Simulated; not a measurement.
# Ba3Bi3Na3, PBE with spin-orbit coupling: a self-consistent calculation at fixed positions

Program: an electronic-structure code (development build), plane waves with its own PAW datasets. The cell is strained, with displaced atoms. It was generated, and needn't be a real material.

## Input

Lengths are in Å, energies in eV and positions fractional. Keys for the starting density, mixing and convergence are left out.

```yaml
crystal:
  lattice:
    - [4.552272, 7.555992, 0.02473]
    - [-4.417936, 7.478434, 0.047049]
    - [-0.013226, 0.024558, 5.131503]
  atoms:
    - { symbol: Ba, position: [0.41031, 0.597362, 0.008261] }
    - { symbol: Ba, position: [0.580233, 0.011486, 0.9907] }
    - { symbol: Ba, position: [0.987394, 0.439773, 0.979699] }
    - { symbol: Bi, position: [0.994881, 0.005103, 0.005665] }
    - { symbol: Na, position: [0.221667, 0.003501, 0.49488] }
    - { symbol: Na, position: [0.990531, 0.779162, 0.537767] }
    - { symbol: Na, position: [0.771804, 0.241141, 0.480867] }
    - { symbol: Bi, position: [0.668912, 0.682149, 0.486704] }
    - { symbol: Bi, position: [0.339331, 0.316361, 0.474387] }
kpoints:
  mp_grid: { grid: [3, 3, 4], shift: [0.5, 0.0, 0.5] }
magnetization:
  noncollinear: true
  spin_orbit: true
scf:
  occupations: { method: fermi_dirac }
hamiltonian:
  pseudopotentials: { kind: paw_fr }
  xc: pbe
basis:
  ecutwfc: 420
```

## Result

- Free energy: -59644.3105 eV per cell, -6627.1456 eV per atom (its zero depends on the PAW datasets)
- Energy extrapolated to zero smearing: -59644.3070 eV per cell
- Valence electrons: 102
- k-points at the start of the run: 18
- Spin: spinor wavefunctions, with every site's spin moment under 0.01 μB

Electrons near each atom are the smooth valence density's integral over a sphere (radii in Å: Ba 1.40, Bi 1.40, Na 1.40). The spheres may overlap, only waves up to 11 Å⁻¹ are summed, and the values aren't ionic charges.

| Atom | Electrons |
|---|---|
| Ba 1 | 7.33 |
| Ba 2 | 7.35 |
| Ba 3 | 7.33 |
| Bi 4 | 12.98 |
| Na 5 | 8.26 |
| Na 6 | 8.27 |
| Na 7 | 8.25 |
| Bi 8 | 12.98 |
| Bi 9 | 12.97 |

Long-wave Fourier components of the smooth valence density, as the integral over the cell of the density times exp(-iG·r), in electrons:

| h k l | d, Å | Re | Im |
|---|---|---|---|
| 1 0 0 | 7.763 | 4.79 | 1.58 |
| 0 1 0 | 7.643 | 6.72 | 0.27 |
| 1 1 0 | 7.516 | 2.61 | 0.15 |
| 0 0 1 | 5.131 | -15.6 | -1.84 |
| 1 -1 0 | 4.484 | 20.7 | -3.79 |
| 2 1 0 | 4.408 | 20.9 | 0.95 |
| 1 2 0 | 4.342 | 21.0 | -2.36 |
| 1 0 1 | 4.282 | 7.64 | 2.92 |
| 1 0 -1 | 4.280 | 8.61 | -3.53 |
| 0 1 1 | 4.279 | 3.36 | 1.41 |
| 1 1 1 | 4.257 | 8.41 | 0.14 |
| 0 1 -1 | 4.242 | 9.20 | 0.14 |
| 1 1 -1 | 4.219 | 10.7 | 1.69 |
| 2 0 0 | 3.881 | 3.49 | 2.49 |

This state isn't known to be the ground state.
